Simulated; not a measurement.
# Cu4O4K4, PBE: a self-consistent calculation at fixed positions

Program: an electronic-structure code (development build), plane waves with its own PAW datasets. The cell is strained, with displaced atoms. It was generated, and needn't be a real material. It carries a charge of -2 e.

## Input

Lengths are in Å, energies in eV and positions fractional. Keys for the starting density, mixing and convergence are left out.

```yaml
crystal:
  lattice:
    - [0.039356, -0.082359, 5.416294]
    - [4.814896, -4.771938, 2.812746]
    - [4.624473, 4.620871, -2.745102]
  atoms:
    - { symbol: Cu, position: [0.165402, 0.975518, 0.28129], spin: 1.0 }
    - { symbol: Cu, position: [0.175276, 0.70929, 0.011467], spin: 1.0 }
    - { symbol: Cu, position: [0.894866, 0.992936, 0.708335], spin: 1.0 }
    - { symbol: Cu, position: [0.83676, 0.288276, 0.982058], spin: 1.0 }
    - { symbol: O, position: [0.000949, 0.276345, 0.294108] }
    - { symbol: O, position: [0.306578, 0.72786, 0.283485] }
    - { symbol: O, position: [0.019238, 0.710948, 0.709457] }
    - { symbol: O, position: [0.742774, 0.268483, 0.741415] }
    - { symbol: K, position: [0.517798, 0.692775, 0.696014] }
    - { symbol: K, position: [0.162294, 0.311951, 0.701789] }
    - { symbol: K, position: [0.480421, 0.323174, 0.306713] }
    - { symbol: K, position: [0.783812, 0.702101, 0.317575] }
kpoints:
  mp_grid: { grid: [4, 3, 3], shift: [0.5, 0.5, 0.0] }
magnetization:
  spin_polarized: true
scf:
  occupations: { method: cold, width: 0.0311 }
hamiltonian:
  pseudopotentials: { kind: paw }
  xc: pbe
total_charge: -2
basis:
  ecutwfc: 420
```

## Result

- Free energy: -34906.1446 eV per cell, -2908.8454 eV per atom (its zero depends on the PAW datasets)
- Energy extrapolated to zero smearing: -34906.1449 eV per cell
- Valence electrons: 138
- k-points at the start of the run: 18
- Spin: collinear, with every site's spin moment under 0.01 μB

Electrons near each atom are the smooth valence density's integral over a sphere (radii in Å: Cu 1.40, O 0.95, K 1.40). The spheres may overlap, only waves up to 11 Å⁻¹ are summed, and the values aren't ionic charges.

| Atom | Electrons |
|---|---|
| Cu 1 | 19.36 |
| Cu 2 | 19.09 |
| Cu 3 | 18.95 |
| Cu 4 | 19.71 |
| O 5 | 5.59 |
| O 6 | 5.85 |
| O 7 | 5.64 |
| O 8 | 5.88 |
| K 9 | 7.92 |
| K 10 | 7.95 |
| K 11 | 7.91 |
| K 12 | 7.98 |

Long-wave Fourier components of the smooth valence density, as the integral over the cell of the density times exp(-iG·r), in electrons:

| h k l | d, Å | Re | Im |
|---|---|---|---|
| 0 1 0 | 6.733 | 11.6 | 3.88 |
| 0 0 1 | 6.521 | 12.2 | 0.96 |
| 1 1 -1 | 4.742 | 41.1 | -2.15 |
| 1 1 0 | 4.724 | 47.5 | -6.28 |
| 0 1 1 | 4.718 | -6.33 | -2.73 |
| 1 0 -1 | 4.668 | 38.1 | -9.05 |
| 0 1 -1 | 4.652 | -17.0 | -1.58 |
| 1 0 0 | 4.619 | 38.2 | -4.36 |
| 1 2 0 | 3.393 | -1.03 | 0.18 |
| 1 2 -1 | 3.387 | -10.2 | 2.18 |
| 0 2 0 | 3.366 | -31.1 | 6.17 |
| 1 1 -2 | 3.312 | -11.0 | 5.02 |
| 1 -1 -1 | 3.307 | -9.77 | -1.71 |
| 1 0 -2 | 3.298 | -5.32 | 7.09 |

This state isn't known to be the ground state.
